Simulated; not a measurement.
# S2Pd3Cs, PBE: a self-consistent calculation at fixed positions

Program: an electronic-structure code (development build), plane waves with its own PAW datasets. The cell is a known structure type with other elements put in, then strained and with its atoms displaced. It was generated, and needn't be a real material.

## Input

Lengths are in Å, energies in eV and positions fractional. Keys for the starting density, mixing and convergence are left out.

```yaml
crystal:
  lattice:
    - [6.16442, -0.004518, -0.003133]
    - [-3.086123, 5.336441, 0.000104]
    - [-0.00257, -0.001385, 5.045376]
  atoms:
    - { symbol: S, position: [0.675248, 0.333535, 0.276512] }
    - { symbol: S, position: [0.345071, 0.68782, 0.678655] }
    - { symbol: Pd, position: [0.492847, 0.001791, 0.010026] }
    - { symbol: Pd, position: [0.996229, 0.488576, 0.98916] }
    - { symbol: Pd, position: [0.500619, 0.51269, 0.020455] }
    - { symbol: Cs, position: [0.998638, 0.99123, 0.497609] }
kpoints:
  mp_grid: { grid: [4, 4, 4], shift: [0.0, 0.0, 0.0] }
magnetization:
  spin_polarized: false
scf:
  occupations: { method: gaussian, width: 0.0103 }
  lower_state_search: "off"
hamiltonian:
  pseudopotentials: { kind: paw }
  xc: pbe
basis:
  ecutwfc: 420
```

## Result

- Free energy: -28395.1856 eV per cell, -4732.5309 eV per atom (its zero depends on the PAW datasets)
- Energy extrapolated to zero smearing: -28395.1853 eV per cell
- Valence electrons: 75
- k-points at the start of the run: 36
- Spin: not polarised

Electrons near each atom are the smooth valence density's integral over a sphere (radii in Å: S 1.32, Pd 1.40, Cs 1.40). The spheres may overlap, only waves up to 11 Å⁻¹ are summed, and the values aren't ionic charges.

| Atom | Electrons |
|---|---|
| S 1 | 5.57 |
| S 2 | 5.30 |
| Pd 3 | 17.27 |
| Pd 4 | 17.21 |
| Pd 5 | 17.16 |
| Cs 6 | 6.69 |

Long-wave Fourier components of the smooth valence density, as its integral over the cell times exp(-iG·r), in electrons:

| h k l | d, Å | Re | Im |
|---|---|---|---|
| 1 -1 0 | 5.341 | -14.5 | 0.77 |
| 0 1 0 | 5.334 | -13.5 | 0.57 |
| 1 0 0 | 5.334 | -14.1 | 0.07 |
| 0 0 1 | 5.045 | 37.0 | -2.32 |
| 1 -1 -1 | 3.669 | -11.0 | 1.99 |
| 1 0 -1 | 3.667 | -21.7 | -2.68 |
| 1 -1 1 | 3.667 | -21.7 | -1.39 |
| 0 1 -1 | 3.667 | -10.9 | -1.60 |
| 0 1 1 | 3.664 | -21.9 | -0.78 |
| 1 0 1 | 3.663 | -10.8 | 3.63 |
| 1 -2 0 | 3.082 | -3.36 | -3.99 |
| 2 -1 0 | 3.082 | -3.44 | 0.18 |
| 1 1 0 | 3.078 | -3.44 | -3.01 |
| 2 -2 0 | 2.670 | 31.9 | 1.54 |

This state isn't known to be the ground state.
